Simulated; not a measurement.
# YB2Ru3, PBE: a self-consistent calculation at fixed positions

Program: an electronic-structure code (development build), plane waves with its own PAW datasets. The cell is a slab in vacuum. It was generated, and needn't be a real material.

## Input

Lengths are in Å, energies in eV and positions fractional. Keys for the starting density, mixing and convergence are left out.

```yaml
crystal:
  lattice:
    - [3.064635, 0.0, 0.0]
    - [-0.397049, 5.229294, 0.0]
    - [0.0, 0.0, 20.07664553]
  atoms:
    - { symbol: "Y", position: [0.988141, 0.090824, 0.43069233] }
    - { symbol: B, position: [0.967281, 0.078671, 0.5766225] }
    - { symbol: B, position: [0.991497, 0.599506, 0.50407953] }
    - { symbol: Ru, position: [0.482423, 0.581123, 0.4233775] }
    - { symbol: Ru, position: [0.462247, 0.331682, 0.53959764] }
    - { symbol: Ru, position: [0.445775, 0.833568, 0.54635512] }
kpoints:
  mp_grid: { grid: [6, 4, 1], shift: [0.0, 0.5, 0.0] }
magnetization:
  spin_polarized: false
scf:
  occupations: { method: fermi_dirac }
  lower_state_search: "off"
hamiltonian:
  pseudopotentials: { kind: paw }
  xc: pbe
efield:
  axis: 3
  dipole_correction: true
  amplitude: -0.216
basis:
  ecutwfc: 420
```

## Result

- Free energy: -21794.1476 eV per cell, -3632.3579 eV per atom (its zero depends on the PAW datasets)
- Energy extrapolated to zero smearing: -21794.0451 eV per cell
- Valence electrons: 65
- k-points at the start of the run: 12
- Spin: not polarised

Electrons near each atom are the smooth valence density's integral over a sphere (radii in Å: Y 1.40, B 1.15, Ru 1.40). The spheres may overlap, only waves up to 11 Å⁻¹ are summed, and the values aren't ionic charges.

| Atom | Electrons |
|---|---|
| Y 1 | 9.03 |
| B 2 | 2.98 |
| B 3 | 3.23 |
| Ru 4 | 15.16 |
| Ru 5 | 15.52 |
| Ru 6 | 15.61 |

Long-wave Fourier components of the smooth valence density, as the integral over the cell of the density times exp(-iG·r), in electrons:

| h k l | d, Å | Re | Im |
|---|---|---|---|
| 0 0 1 | 20.077 | -59.8 | -1.93 |
| 0 0 2 | 10.038 | 45.7 | 2.11 |
| 0 0 3 | 6.692 | -26.9 | 0.31 |
| 0 1 0 | 5.229 | -4.54 | 2.28 |
| 0 1 1 | 5.061 | 5.28 | 1.78 |
| 0 1 -1 | 5.061 | 2.94 | -5.64 |
| 0 0 4 | 5.019 | 8.08 | -4.97 |
| 0 1 2 | 4.638 | -4.93 | -5.27 |
| 0 1 -2 | 4.638 | -1.02 | 7.23 |
| 0 1 3 | 4.120 | 3.60 | 7.23 |
| 0 1 -3 | 4.120 | -0.64 | -6.62 |
| 0 0 5 | 4.015 | 6.98 | 10.6 |
| 0 1 4 | 3.621 | -1.76 | -7.26 |
| 0 1 -4 | 3.621 | 1.59 | 4.14 |

This state isn't known to be the ground state.
